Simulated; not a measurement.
# Pr2Pb6, a composed functional: a self-consistent calculation at fixed positions

Program: an electronic-structure code (development build), plane waves with its own PAW datasets. The cell is disordered. It was generated, and needn't be a real material.

## Input

Lengths are in Å, energies in eV and positions fractional. Keys for the starting density, mixing and convergence are left out.

```yaml
crystal:
  lattice:
    - [5.996464, -0.583347, 1.566269]
    - [-0.335201, 6.3892, -0.452426]
    - [0.841524, -0.126469, 6.442143]
  atoms:
    - { symbol: Pr, position: [0.436721, 0.639531, 0.827722] }
    - { symbol: Pr, position: [0.627376, 0.273482, 0.354666] }
    - { symbol: Pb, position: [0.890948, 0.5417, 0.903832] }
    - { symbol: Pb, position: [0.604991, 0.149855, 0.841781] }
    - { symbol: Pb, position: [0.641481, 0.773112, 0.308935] }
    - { symbol: Pb, position: [0.099394, 0.008934, 0.043174] }
    - { symbol: Pb, position: [0.032317, 0.952227, 0.613176] }
    - { symbol: Pb, position: [0.121886, 0.426126, 0.434136] }
kpoints:
  mp_grid: { grid: [3, 3, 3], shift: [0.0, 0.5, 0.0] }
magnetization:
  spin_polarized: false
scf:
  occupations: { method: fermi_dirac }
  lower_state_search: standard
hamiltonian:
  pseudopotentials: { kind: paw }
  xc: { exchange: r2scan, correlation: pbe }
basis:
  ecutwfc: 500
```

## Result

- Free energy: -85407.7027 eV per cell, -10675.9628 eV per atom (its zero depends on the PAW datasets)
- Energy extrapolated to zero smearing: -85407.3807 eV per cell
- Valence electrons: 110
- k-points at the start of the run: 14
- Spin: not polarised

Electrons near each atom are the smooth valence density's integral over a sphere (radii in Å: Pr 1.40, Pb 1.40). The spheres may overlap, only waves up to 11 Å⁻¹ are summed, and the values aren't ionic charges.

| Atom | Electrons |
|---|---|
| Pr 1 | 10.41 |
| Pr 2 | 10.43 |
| Pb 3 | 12.25 |
| Pb 4 | 12.21 |
| Pb 5 | 12.16 |
| Pb 6 | 12.13 |
| Pb 7 | 12.05 |
| Pb 8 | 12.08 |

Long-wave Fourier components of the smooth valence density, as the integral over the cell of the density times exp(-iG·r), in electrons:

| h k l | d, Å | Re | Im |
|---|---|---|---|
| 0 1 0 | 6.325 | 1.65 | 0.46 |
| 0 0 1 | 6.017 | 2.03 | 6.23 |
| 1 0 0 | 5.715 | 5.40 | 9.60 |
| 1 0 1 | 5.206 | 1.48 | 6.01 |
| 1 -1 0 | 4.560 | 2.55 | -3.09 |
| 0 1 -1 | 4.446 | 5.15 | 1.88 |
| 1 -1 1 | 4.371 | 3.42 | -20.4 |
| 0 1 1 | 4.277 | 2.37 | 4.91 |
| 1 1 0 | 3.980 | 4.15 | -0.64 |
| 1 1 1 | 3.741 | -1.19 | 2.08 |
| 1 0 -1 | 3.545 | -3.89 | 0.25 |
| 1 0 2 | 3.188 | 7.68 | -31.4 |
| 1 -1 -1 | 3.177 | -9.96 | -5.33 |
| 0 2 0 | 3.163 | 9.28 | -3.41 |

This state isn't known to be the ground state. Spin polarisation was switched off, and a magnetic state may lie much lower.
